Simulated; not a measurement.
# Yb8Ge8Ir8, a composed functional: a self-consistent calculation at fixed positions

Program: an electronic-structure code (development build), plane waves with its own PAW datasets. The cell is strained, with displaced atoms. It was generated, and needn't be a real material.

## Input

Lengths are in Å, energies in eV and positions fractional. Keys for the starting density, mixing and convergence are left out.

```yaml
crystal:
  lattice:
    - [6.677338, -0.020339, -0.012759]
    - [-0.025552, 8.41849, -0.061653]
    - [-0.014395, -0.055368, 7.528719]
  atoms:
    - { symbol: Yb, position: [0.995159, 0.123389, 0.69024] }
    - { symbol: Yb, position: [0.982259, 0.634723, 0.688784] }
    - { symbol: Yb, position: [0.504044, 0.379357, 0.187588] }
    - { symbol: Yb, position: [0.512735, 0.8715, 0.193032] }
    - { symbol: Yb, position: [0.482558, 0.122593, 0.804378] }
    - { symbol: Yb, position: [0.491316, 0.627991, 0.808445] }
    - { symbol: Yb, position: [0.000186, 0.382409, 0.310391] }
    - { symbol: Yb, position: [0.016769, 0.881092, 0.316633] }
    - { symbol: Ge, position: [0.200696, 0.125693, 0.118787] }
    - { symbol: Ge, position: [0.206008, 0.619399, 0.117687] }
    - { symbol: Ge, position: [0.289091, 0.377901, 0.621372] }
    - { symbol: Ge, position: [0.285202, 0.872306, 0.620285] }
    - { symbol: Ge, position: [0.703127, 0.121785, 0.382427] }
    - { symbol: Ge, position: [0.708039, 0.619003, 0.384929] }
    - { symbol: Ge, position: [0.790157, 0.371825, 0.877036] }
    - { symbol: Ge, position: [0.790519, 0.869362, 0.891531] }
    - { symbol: Ir, position: [0.325146, 0.12623, 0.439983] }
    - { symbol: Ir, position: [0.331067, 0.623419, 0.440549] }
    - { symbol: Ir, position: [0.169871, 0.389007, 0.940965] }
    - { symbol: Ir, position: [0.17111, 0.877442, 0.936423] }
    - { symbol: Ir, position: [0.826823, 0.123199, 0.063313] }
    - { symbol: Ir, position: [0.837556, 0.631701, 0.068278] }
    - { symbol: Ir, position: [0.668431, 0.376364, 0.564054] }
    - { symbol: Ir, position: [0.655356, 0.881017, 0.559072] }
kpoints:
  mp_grid: { grid: [3, 2, 3], shift: [0.5, 0.5, 0.5] }
magnetization:
  spin_polarized: false
scf:
  occupations: { method: gaussian, width: 0.2274 }
  lower_state_search: "off"
hamiltonian:
  pseudopotentials: { kind: paw }
  xc: { exchange: { rpbe: 0.54, slater: 0.46 }, correlation: lyp }
basis:
  ecutwfc: 420
```

## Result

- Free energy: -237239.6185 eV per cell, -9884.9841 eV per atom (its zero depends on the PAW datasets)
- Energy extrapolated to zero smearing: -237239.1831 eV per cell
- Valence electrons: 440
- k-points at the start of the run: 9
- Spin: not polarised

Electrons near each atom are the smooth valence density's integral over a sphere (radii in Å: Yb 1.40, Ge 1.40, Ir 1.40). The spheres may overlap, only waves up to 11 Å⁻¹ are summed, and the values aren't ionic charges.

| Atom | Electrons |
|---|---|
| Yb 1 | 22.18 |
| Yb 2 | 22.20 |
| Yb 3 | 22.19 |
| Yb 4 | 22.20 |
| Yb 5 | 22.20 |
| Yb 6 | 22.20 |
| Yb 7 | 22.20 |
| Yb 8 | 22.19 |
| Ge 9 | 13.36 |
| Ge 10 | 13.52 |
| Ge 11 | 13.40 |
| Ge 12 | 13.48 |
| Ge 13 | 13.41 |
| Ge 14 | 13.42 |
| Ge 15 | 13.34 |
| Ge 16 | 13.42 |
| Ir 17 | 16.17 |
| Ir 18 | 16.19 |
| Ir 19 | 16.19 |
| Ir 20 | 16.18 |
| Ir 21 | 16.17 |
| Ir 22 | 16.19 |
| Ir 23 | 16.19 |
| Ir 24 | 16.17 |

Long-wave Fourier components of the smooth valence density, as its integral over the cell times exp(-iG·r), in electrons:

| h k l | d, Å | Re | Im |
|---|---|---|---|
| 0 1 0 | 8.418 | -0.24 | 3.42 |
| 0 0 1 | 7.528 | -2.17 | 0.40 |
| 1 0 0 | 6.677 | 0.09 | -1.76 |
| 0 1 -1 | 5.653 | -1.23 | -0.95 |
| 0 1 1 | 5.571 | -1.90 | 2.44 |
| 1 -1 0 | 5.247 | 0.77 | -1.51 |
| 1 1 0 | 5.216 | -0.11 | -1.07 |
| 1 0 -1 | 5.005 | 7.06 | 1.33 |
| 1 0 1 | 4.986 | 10.9 | -1.23 |
| 1 -1 1 | 4.317 | 4.53 | 3.96 |
| 1 1 -1 | 4.312 | -1.89 | 3.02 |
| 1 -1 -1 | 4.292 | -1.69 | 2.45 |
| 1 1 1 | 4.263 | -0.23 | 3.39 |
| 0 2 0 | 4.209 | 5.30 | -0.18 |

This state isn't known to be the ground state.
